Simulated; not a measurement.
# Dy2Ag4, PBE: a self-consistent calculation at fixed positions

Program: an electronic-structure code (development build), plane waves with its own PAW datasets. The cell matches entry 1509788 of the Crystallography Open Database, at 1.018 times its volume per atom.

## Input

Lengths are in Å, energies in eV and positions fractional. Keys for the starting density, mixing and convergence are left out.

```yaml
crystal:
  lattice:
    - [0.0, 3.70492077, 0.0]
    - [1.85246039, -1.85246039, 4.62134294]
    - [-3.70492077, 0.0, 9.24268587]
  atoms:
    - { symbol: Dy, position: [0.0, 0.0, 0.0], spin: 5.0 }
    - { symbol: Dy, position: [0.5, 0.0, 0.5], spin: 5.0 }
    - { symbol: Ag, position: [0.1635, 0.327, 0.1635] }
    - { symbol: Ag, position: [0.6635, 0.327, 0.6635] }
    - { symbol: Ag, position: [0.3365, 0.673, 0.3365] }
    - { symbol: Ag, position: [0.8365, 0.673, 0.8365] }
kpoints:
  mp_grid: { grid: [6, 5, 3], shift: [0.5, 0.5, 0.0] }
magnetization:
  spin_polarized: true
scf:
  occupations: { method: cold, width: 0.0176 }
hamiltonian:
  pseudopotentials: { kind: paw }
  xc: pbe
basis:
  ecutwfc: 420
```

## Result

- Free energy: -51574.5733 eV per cell, -8595.7622 eV per atom (its zero depends on the PAW datasets)
- Energy extrapolated to zero smearing: -51574.5735 eV per cell
- Valence electrons: 116
- k-points at the start of the run: 45
- Spin: collinear
- Total spin moment of the cell: about 9.4 μB

Electrons near each atom are the smooth valence density's integral over a sphere (radii in Å: Dy 1.40, Ag 1.40). The spheres may overlap, only waves up to 11 Å⁻¹ are summed, and the values aren't ionic charges. The spin moments are the program's own, from other spheres that don't overlap.

| Atom | Electrons | Spin moment, μB |
|---|---|---|
| Dy 1 | 17.85 | 4.63 |
| Dy 2 | 17.85 | 4.63 |
| Ag 3 | 18.12 | 0.00 |
| Ag 4 | 18.12 | 0.00 |
| Ag 5 | 18.12 | 0.00 |
| Ag 6 | 18.12 | 0.00 |

Long-wave Fourier components of the smooth valence density, as its integral over the cell times exp(-iG·r), in electrons:

| h k l | d, Å | Re | Im |
|---|---|---|---|
| 0 1 2 | 4.621 | -4.04 | 0.00 |
| 0 1 0 | 3.439 | 1.74 | 0.00 |
| 0 0 2 | 3.439 | 1.75 | 0.00 |
| 1 0 1 | 3.439 | 1.75 | 0.00 |
| 1 -1 -1 | 3.439 | 1.75 | 0.00 |
| 1 -1 1 | 2.620 | 67.8 | 0.00 |
| 1 0 -1 | 2.620 | 67.8 | 0.00 |
| 0 2 2 | 2.369 | 61.3 | 0.00 |
| 1 1 3 | 2.369 | 61.3 | 0.00 |
| 1 -2 -3 | 2.369 | 61.3 | 0.00 |
| 0 1 4 | 2.369 | 61.3 | 0.00 |
| 0 2 4 | 2.311 | 5.98 | 0.00 |
| 1 -2 -1 | 2.279 | -2.05 | 0.00 |
| 1 1 1 | 2.279 | -2.05 | 0.00 |

This state isn't known to be the ground state. An open f shell has many self-consistent states, and a run often ends in a higher one.
